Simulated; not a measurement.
# NiK2, r2SCAN: a self-consistent calculation at fixed positions

Program: an electronic-structure code (development build), plane waves with its own PAW datasets. The cell is a known structure type with other elements put in, at an estimated volume. It was generated, and needn't be a real material.

## Input

Lengths are in Å, energies in eV and positions fractional. Keys for the starting density, mixing and convergence are left out.

```yaml
crystal:
  lattice:
    - [3.795564, 0.0, 0.0]
    - [-1.897782, 3.287056, 0.0]
    - [-1.897782, 1.095685, 6.376284]
  atoms:
    - { symbol: Ni, position: [0.0, 0.0, 0.0] }
    - { symbol: K, position: [0.25, 0.75, 0.75] }
    - { symbol: K, position: [0.75, 0.25, 0.25] }
kpoints:
  mp_grid: { grid: [6, 6, 3], shift: [0.0, 0.0, 0.0] }
magnetization:
  spin_polarized: false
scf:
  occupations: { method: fermi_dirac }
  lower_state_search: "off"
hamiltonian:
  pseudopotentials: { kind: paw }
  xc: r2scan
basis:
  ecutwfc: 500
```

## Result

- Free energy: -8926.5222 eV per cell, -2975.5074 eV per atom (its zero depends on the PAW datasets)
- Energy extrapolated to zero smearing: -8926.4831 eV per cell
- Valence electrons: 36
- k-points at the start of the run: 34
- Spin: not polarised

Electrons near each atom are the smooth valence density's integral over a sphere (radii in Å: Ni 1.38, K 1.40). The spheres may overlap, only waves up to 11 Å⁻¹ are summed, and the values aren't ionic charges.

| Atom | Electrons |
|---|---|
| Ni 1 | 17.48 |
| K 2 | 8.03 |
| K 3 | 8.03 |

Long-wave Fourier components of the smooth valence density, as its integral over the cell times exp(-iG·r), in electrons:

| h k l | d, Å | Re | Im |
|---|---|---|---|
| 0 0 1 | 6.376 | 17.1 | 0.00 |
| 0 1 0 | 3.240 | 14.3 | 0.00 |
| 1 0 0 | 3.240 | 14.3 | 0.00 |
| 1 -1 -1 | 3.240 | 14.3 | 0.00 |
| 0 0 2 | 3.188 | 3.42 | 0.00 |
| 0 1 1 | 3.109 | 3.57 | 0.00 |
| 1 0 -1 | 3.109 | 3.57 | 0.00 |
| 1 -1 0 | 3.109 | 3.57 | 0.00 |
| 0 1 -1 | 2.709 | 22.1 | 0.00 |
| 1 0 1 | 2.709 | 22.1 | 0.00 |
| 1 -1 -2 | 2.709 | 22.1 | 0.00 |
| 0 1 2 | 2.493 | 12.5 | 0.00 |
| 1 0 -2 | 2.493 | 12.5 | 0.00 |
| 1 -1 1 | 2.493 | 12.5 | 0.00 |

This state isn't known to be the ground state.
